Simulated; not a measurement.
# Cs4Si2As4, a composed functional: a self-consistent calculation at fixed positions

Program: an electronic-structure code (development build), plane waves with its own PAW datasets. The cell matches entry 1008523 of the Crystallography Open Database, at 1.019 times its volume per atom.

## Input

Lengths are in Å, energies in eV and positions fractional. Keys for the starting density, mixing and convergence are left out.

```yaml
crystal:
  lattice:
    - [0.0, 0.0, 6.461092]
    - [7.258665, -3.80973, 3.230546]
    - [7.258665, 3.80973, -3.230546]
  atoms:
    - { symbol: Cs, position: [0.3356, 0.0173, 0.6885] }
    - { symbol: Cs, position: [0.6644, 0.9827, 0.3115] }
    - { symbol: Cs, position: [0.1644, 0.6885, 0.0173] }
    - { symbol: Cs, position: [0.8356, 0.3115, 0.9827] }
    - { symbol: Si, position: [0.25, 0.5, 0.5] }
    - { symbol: Si, position: [0.75, 0.5, 0.5] }
    - { symbol: As, position: [0.3458, 0.7452, 0.4368] }
    - { symbol: As, position: [0.6542, 0.2548, 0.5632] }
    - { symbol: As, position: [0.1542, 0.4368, 0.7452] }
    - { symbol: As, position: [0.8458, 0.5632, 0.2548] }
kpoints:
  mp_grid: { grid: [2, 2, 2], shift: [0, 0, 0] }
magnetization:
  spin_polarized: false
scf:
  occupations: { method: fermi_dirac }
hamiltonian:
  pseudopotentials: { kind: paw }
  xc:
    exchange: pbe
    correlation: pbe
    exx: { coeff: 0.295, omega: 0.19 }
basis:
  ecutwfc: 420
```

## Result

The hybrid ran on the mesh above. Its free energy and density were then corrected to a 4×3×3 mesh, by adding the change that a PBE run showed between the two meshes.

- Free energy: -43414.4760 eV per cell, -4341.4476 eV per atom (its zero depends on the PAW datasets)
- Valence electrons: 104
- k-points at the start of the run: 5
- Spin: not polarised

Electrons near each atom are the smooth valence density's integral over a sphere (radii in Å: Cs 1.40, Si 1.40, As 1.40). The spheres may overlap, only waves up to 11 Å⁻¹ are summed, and the values aren't ionic charges.

| Atom | Electrons |
|---|---|
| Cs 1 | 6.70 |
| Cs 2 | 6.70 |
| Cs 3 | 6.70 |
| Cs 4 | 6.70 |
| Si 5 | 3.45 |
| Si 6 | 3.45 |
| As 7 | 14.18 |
| As 8 | 14.18 |
| As 9 | 14.18 |
| As 10 | 14.18 |

Long-wave Fourier components of the smooth valence density, as its integral over the cell times exp(-iG·r), in electrons:

| h k l | d, Å | Re | Im |
|---|---|---|---|
| 0 1 1 | 7.259 | 21.8 | 0.00 |
| 0 0 1 | 6.747 | -23.9 | 0.00 |
| 0 1 0 | 6.747 | -23.9 | 0.00 |
| 0 1 2 | 4.085 | -8.78 | 0.00 |
| 0 2 1 | 4.085 | -8.78 | 0.00 |
| 1 0 -2 | 4.077 | -20.4 | 0.00 |
| 1 1 1 | 4.077 | -20.4 | 0.00 |
| 1 2 0 | 4.077 | 20.4 | 0.00 |
| 1 -1 -1 | 4.077 | 20.4 | 0.00 |
| 0 1 -1 | 3.810 | -21.6 | 0.00 |
| 0 2 2 | 3.629 | -40.6 | 0.00 |
| 0 0 2 | 3.373 | -2.12 | 0.00 |
| 0 2 0 | 3.373 | -2.12 | 0.00 |
| 2 1 -1 | 3.231 | 54.3 | 0.00 |

This state isn't known to be the ground state.
